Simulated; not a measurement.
# Pr2Fe2Ge4, a composed functional: a self-consistent calculation at fixed positions

Program: an electronic-structure code (development build), plane waves with its own PAW datasets. The cell is a known structure type with other elements put in, then strained and with its atoms displaced. It was generated, and needn't be a real material.

## Input

Lengths are in Å, energies in eV and positions fractional. Keys for the starting density, mixing and convergence are left out.

```yaml
crystal:
  lattice:
    - [4.07956, 0.031001, 0.016215]
    - [1.975406, -8.968411, -0.224593]
    - [-0.015871, -0.109686, -4.327299]
  atoms:
    - { symbol: Pr, position: [0.023047, 0.776652, 0.784501] }
    - { symbol: Pr, position: [0.883855, 0.166143, 0.3062] }
    - { symbol: Fe, position: [0.778919, 0.526189, 0.746177] }
    - { symbol: Fe, position: [0.196996, 0.515158, 0.210811] }
    - { symbol: Ge, position: [0.496849, 0.056022, 0.791187] }
    - { symbol: Ge, position: [0.535487, 0.919123, 0.275621] }
    - { symbol: Ge, position: [0.33986, 0.347219, 0.714179] }
    - { symbol: Ge, position: [0.645432, 0.661525, 0.258922] }
kpoints:
  mp_grid: { grid: [5, 2, 4], shift: [0.5, 0.0, 0.0] }
magnetization:
  spin_polarized: false
scf:
  occupations: { method: methfessel_paxton, width: 0.0655 }
  lower_state_search: "off"
hamiltonian:
  pseudopotentials: { kind: paw }
  xc: { exchange: b88, correlation: lyp }
basis:
  ecutwfc: 420
```

## Result

- Free energy: -40105.2639 eV per cell, -5013.1580 eV per atom (its zero depends on the PAW datasets)
- Energy extrapolated to zero smearing: -40105.2647 eV per cell
- Valence electrons: 114
- k-points at the start of the run: 22
- Spin: not polarised

Electrons near each atom are the smooth valence density's integral over a sphere (radii in Å: Pr 1.40, Fe 1.40, Ge 1.40). The spheres may overlap, only waves up to 11 Å⁻¹ are summed, and the values aren't ionic charges.

| Atom | Electrons |
|---|---|
| Pr 1 | 10.54 |
| Pr 2 | 10.45 |
| Fe 3 | 15.68 |
| Fe 4 | 15.61 |
| Ge 5 | 13.23 |
| Ge 6 | 13.34 |
| Ge 7 | 13.00 |
| Ge 8 | 13.41 |

Long-wave Fourier components of the smooth valence density, as its integral over the cell times exp(-iG·r), in electrons:

| h k l | d, Å | Re | Im |
|---|---|---|---|
| 0 1 0 | 8.974 | -13.2 | 7.70 |
| 0 2 0 | 4.487 | 19.9 | -8.88 |
| 0 0 1 | 4.323 | -0.23 | 0.25 |
| 1 0 0 | 3.990 | -14.5 | 6.30 |
| 0 1 1 | 3.975 | 11.6 | 1.37 |
| 1 1 0 | 3.965 | -27.2 | 5.83 |
| 0 1 -1 | 3.819 | -13.9 | 6.24 |
| 1 -1 0 | 3.393 | -3.17 | 3.39 |
| 1 2 0 | 3.348 | 8.31 | -5.81 |
| 0 2 1 | 3.196 | -4.17 | -2.48 |
| 0 2 -1 | 3.037 | 12.5 | -3.31 |
| 0 3 0 | 2.991 | -4.85 | 3.42 |
| 1 0 -1 | 2.959 | 0.87 | -4.13 |
| 1 1 1 | 2.929 | -10.3 | 0.00 |

This state isn't known to be the ground state.
